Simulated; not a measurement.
# IYO4Bi2, PBE: a self-consistent calculation at fixed positions

Program: an electronic-structure code (development build), plane waves with its own PAW datasets. The cell is a known structure type with other elements put in, then strained and with its atoms displaced. It was generated, and needn't be a real material.

## Input

Lengths are in Å, energies in eV and positions fractional. Keys for the starting density, mixing and convergence are left out.

```yaml
crystal:
  lattice:
    - [3.903442, -0.099781, 0.146333]
    - [-0.099781, 4.046575, 0.016808]
    - [0.345933, 0.039734, 9.523372]
  atoms:
    - { symbol: I, position: [0.988184, 0.969998, 0.500856] }
    - { symbol: "Y", position: [0.959187, 0.068293, 0.022926] }
    - { symbol: O, position: [0.454332, 0.947093, 0.837601] }
    - { symbol: O, position: [0.034651, 0.457366, 0.847837] }
    - { symbol: O, position: [0.526566, 0.974594, 0.161569] }
    - { symbol: O, position: [0.951492, 0.503718, 0.136235] }
    - { symbol: Bi, position: [0.579517, 0.487154, 0.728884] }
    - { symbol: Bi, position: [0.525581, 0.502776, 0.253333] }
kpoints:
  mp_grid: { grid: [5, 5, 2], shift: [0.0, 0.0, 0.0] }
magnetization:
  spin_polarized: false
scf:
  occupations: { method: cold, width: 0.2216 }
  lower_state_search: "off"
hamiltonian:
  pseudopotentials: { kind: paw }
  xc: pbe
basis:
  ecutwfc: 420
```

## Result

- Free energy: -38427.2190 eV per cell, -4803.4024 eV per atom (its zero depends on the PAW datasets)
- Energy extrapolated to zero smearing: -38427.2190 eV per cell
- Valence electrons: 82
- k-points at the start of the run: 26
- Spin: not polarised

Electrons near each atom are the smooth valence density's integral over a sphere (radii in Å: I 1.40, Y 1.40, O 0.95, Bi 1.40). The spheres may overlap, only waves up to 11 Å⁻¹ are summed, and the values aren't ionic charges.

| Atom | Electrons |
|---|---|
| I 1 | 15.14 |
| Y 2 | 9.09 |
| O 3 | 5.59 |
| O 4 | 5.65 |
| O 5 | 5.77 |
| O 6 | 5.83 |
| Bi 7 | 12.73 |
| Bi 8 | 12.99 |

Long-wave Fourier components of the smooth valence density, as the integral over the cell of the density times exp(-iG·r), in electrons:

| h k l | d, Å | Re | Im |
|---|---|---|---|
| 0 0 1 | 9.503 | 5.10 | -0.95 |
| 0 0 2 | 4.752 | -8.30 | -4.90 |
| 0 1 0 | 4.043 | -1.52 | 0.10 |
| 1 0 0 | 3.892 | 0.43 | 8.67 |
| 0 1 1 | 3.735 | -4.30 | -5.20 |
| 0 1 -1 | 3.705 | -6.25 | -3.14 |
| 1 0 1 | 3.699 | -2.19 | 0.94 |
| 1 0 -1 | 3.511 | -4.50 | -0.57 |
| 0 0 3 | 3.168 | -19.5 | -2.89 |
| 1 0 2 | 3.127 | 38.2 | -2.52 |
| 0 1 2 | 3.096 | 28.7 | 0.20 |
| 0 1 -2 | 3.062 | 28.9 | -0.71 |
| 1 0 -2 | 2.907 | 24.9 | -2.29 |
| 1 -1 0 | 2.877 | 10.5 | -0.79 |

This state isn't known to be the ground state.
